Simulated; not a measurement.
# Ca4Au4Pb2, a composed functional: a self-consistent calculation at fixed positions

Program: an electronic-structure code (development build), plane waves with its own PAW datasets. The cell is strained, with displaced atoms. It was generated, and needn't be a real material.

## Input

Lengths are in Å, energies in eV and positions fractional. Keys for the starting density, mixing and convergence are left out.

```yaml
crystal:
  lattice:
    - [8.042978, -0.035213, 0.045441]
    - [-0.035213, 7.983765, -0.034541]
    - [0.021626, -0.016438, 3.828275]
  atoms:
    - { symbol: Ca, position: [0.15237, 0.675434, 0.486924] }
    - { symbol: Ca, position: [0.320235, 0.18321, 0.475309] }
    - { symbol: Ca, position: [0.824296, 0.280905, 0.506435] }
    - { symbol: Ca, position: [0.677539, 0.810061, 0.500995] }
    - { symbol: Au, position: [0.64988, 0.11728, 0.992224] }
    - { symbol: Au, position: [0.838003, 0.618758, 0.003266] }
    - { symbol: Au, position: [0.379834, 0.867998, 0.005733] }
    - { symbol: Au, position: [0.08132, 0.357369, 0.996228] }
    - { symbol: Pb, position: [0.986162, 0.011813, 0.969163] }
    - { symbol: Pb, position: [0.481163, 0.50161, 0.015741] }
kpoints:
  mp_grid: { grid: [3, 3, 5], shift: [0.0, 0.5, 0.0] }
magnetization:
  spin_polarized: false
scf:
  occupations: { method: fermi_dirac }
  lower_state_search: "off"
hamiltonian:
  pseudopotentials: { kind: paw }
  xc: { exchange: { pbe: 0.84, rpbe: 0.16 }, correlation: pbesol }
basis:
  ecutwfc: 420
```

## Result

- Free energy: -83809.7728 eV per cell, -8380.9773 eV per atom (its zero depends on the PAW datasets)
- Energy extrapolated to zero smearing: -83809.6671 eV per cell
- Valence electrons: 144
- k-points at the start of the run: 23
- Spin: not polarised

Electrons near each atom are the smooth valence density's integral over a sphere (radii in Å: Ca 1.40, Au 1.40, Pb 1.40). The spheres may overlap, only waves up to 11 Å⁻¹ are summed, and the values aren't ionic charges.

| Atom | Electrons |
|---|---|
| Ca 1 | 8.42 |
| Ca 2 | 8.43 |
| Ca 3 | 8.67 |
| Ca 4 | 8.56 |
| Au 5 | 17.95 |
| Au 6 | 17.90 |
| Au 7 | 17.85 |
| Au 8 | 17.92 |
| Pb 9 | 12.12 |
| Pb 10 | 12.04 |

Long-wave Fourier components of the smooth valence density, as its integral over the cell times exp(-iG·r), in electrons:

| h k l | d, Å | Re | Im |
|---|---|---|---|
| 1 0 0 | 8.042 | 2.91 | 8.84 |
| 0 1 0 | 7.983 | 2.16 | -2.11 |
| 1 -1 0 | 5.691 | -14.5 | 8.87 |
| 1 1 0 | 5.641 | -12.2 | -7.61 |
| 2 0 0 | 4.021 | 1.29 | 4.15 |
| 0 2 0 | 3.992 | -2.93 | -5.19 |
| 0 0 1 | 3.828 | 47.9 | -0.18 |
| 2 -1 0 | 3.604 | 12.1 | 4.17 |
| 1 -2 0 | 3.588 | -26.3 | 1.68 |
| 2 1 0 | 3.579 | -19.6 | -5.61 |
| 1 2 0 | 3.563 | 20.3 | 0.91 |
| 1 0 1 | 3.472 | -2.33 | 8.36 |
| 0 1 -1 | 3.463 | -1.35 | -3.06 |
| 1 0 -1 | 3.441 | 2.22 | 2.71 |

This state isn't known to be the ground state.
